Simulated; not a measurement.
# Cu6S8P2, a composed functional: a self-consistent calculation at fixed positions

Program: an electronic-structure code (development build), plane waves with its own PAW datasets. The cell is a slab in vacuum. It was generated, and needn't be a real material.

## Input

Lengths are in Å, energies in eV and positions fractional. Keys for the starting density, mixing and convergence are left out.

```yaml
crystal:
  lattice:
    - [7.456004, 0.0, 0.0]
    - [-0.360805, -6.456712, 0.0]
    - [0.0, 0.0, 17.259709]
  atoms:
    - { symbol: Cu, position: [0.969983, 0.155794, 0.305755] }
    - { symbol: Cu, position: [0.485646, 0.82677, 0.113708] }
    - { symbol: S, position: [0.211762, 0.309114, 0.239527] }
    - { symbol: S, position: [0.233444, 0.64182, 0.065586] }
    - { symbol: S, position: [0.71301, 0.644955, 0.083034] }
    - { symbol: S, position: [0.701262, 0.281261, 0.240747] }
    - { symbol: P, position: [0.98396, 0.855203, 0.134163] }
    - { symbol: P, position: [0.472742, 0.173904, 0.300693] }
    - { symbol: Cu, position: [0.229996, 0.315442, 0.109525] }
    - { symbol: Cu, position: [0.247599, 0.667054, 0.292065] }
    - { symbol: Cu, position: [0.723793, 0.601515, 0.290302] }
    - { symbol: Cu, position: [0.744515, 0.315508, 0.111905] }
    - { symbol: S, position: [0.950829, 0.797024, 0.247873] }
    - { symbol: S, position: [0.532612, 0.168138, 0.069638] }
    - { symbol: S, position: [0.997988, 0.064354, 0.052829] }
    - { symbol: S, position: [0.510824, 0.847387, 0.250826] }
kpoints:
  mp_grid: { grid: [3, 3, 1], shift: [0.0, 0.0, 0.0] }
magnetization:
  spin_polarized: false
scf:
  occupations: { method: methfessel_paxton, width: 0.1305 }
  lower_state_search: "off"
hamiltonian:
  pseudopotentials: { kind: paw }
  xc: { exchange: r2scan, correlation: pbesol }
basis:
  ecutwfc: 500
```

## Result

- Free energy: -48604.1187 eV per cell, -3037.7574 eV per atom (its zero depends on the PAW datasets)
- Energy extrapolated to zero smearing: -48604.1123 eV per cell
- Valence electrons: 172
- k-points at the start of the run: 5
- Spin: not polarised

Electrons near each atom are the smooth valence density's integral over a sphere (radii in Å: Cu 1.40, S 1.32, P 1.39). The spheres may overlap, only waves up to 11 Å⁻¹ are summed, and the values aren't ionic charges.

| Atom | Electrons |
|---|---|
| Cu 1 | 18.26 |
| Cu 2 | 18.69 |
| S 3 | 5.37 |
| S 4 | 5.20 |
| S 5 | 5.33 |
| S 6 | 5.60 |
| P 7 | 4.96 |
| P 8 | 4.50 |
| Cu 9 | 18.52 |
| Cu 10 | 18.25 |
| Cu 11 | 18.58 |
| Cu 12 | 19.06 |
| S 13 | 5.63 |
| S 14 | 5.56 |
| S 15 | 5.47 |
| S 16 | 5.39 |

Long-wave Fourier components of the smooth valence density, as its integral over the cell times exp(-iG·r), in electrons:

| h k l | d, Å | Re | Im |
|---|---|---|---|
| 0 0 1 | 17.260 | 51.0 | -132 |
| 0 0 2 | 8.630 | -48.0 | -43.6 |
| 1 0 0 | 7.444 | -2.68 | 4.17 |
| 1 0 1 | 6.836 | -9.38 | -2.00 |
| 1 0 -1 | 6.836 | -18.4 | -0.07 |
| 0 1 0 | 6.457 | -12.6 | -5.07 |
| 0 1 1 | 6.047 | -0.31 | 1.19 |
| 0 1 -1 | 6.047 | -0.49 | -22.8 |
| 0 0 3 | 5.753 | 16.6 | -10.2 |
| 1 0 2 | 5.637 | -10.5 | 16.2 |
| 1 0 -2 | 5.637 | -8.51 | -25.3 |
| 0 1 2 | 5.170 | -4.78 | -11.1 |
| 0 1 -2 | 5.170 | 23.3 | -11.6 |
| 1 -1 0 | 5.018 | -3.36 | 21.7 |

This state isn't known to be the ground state.
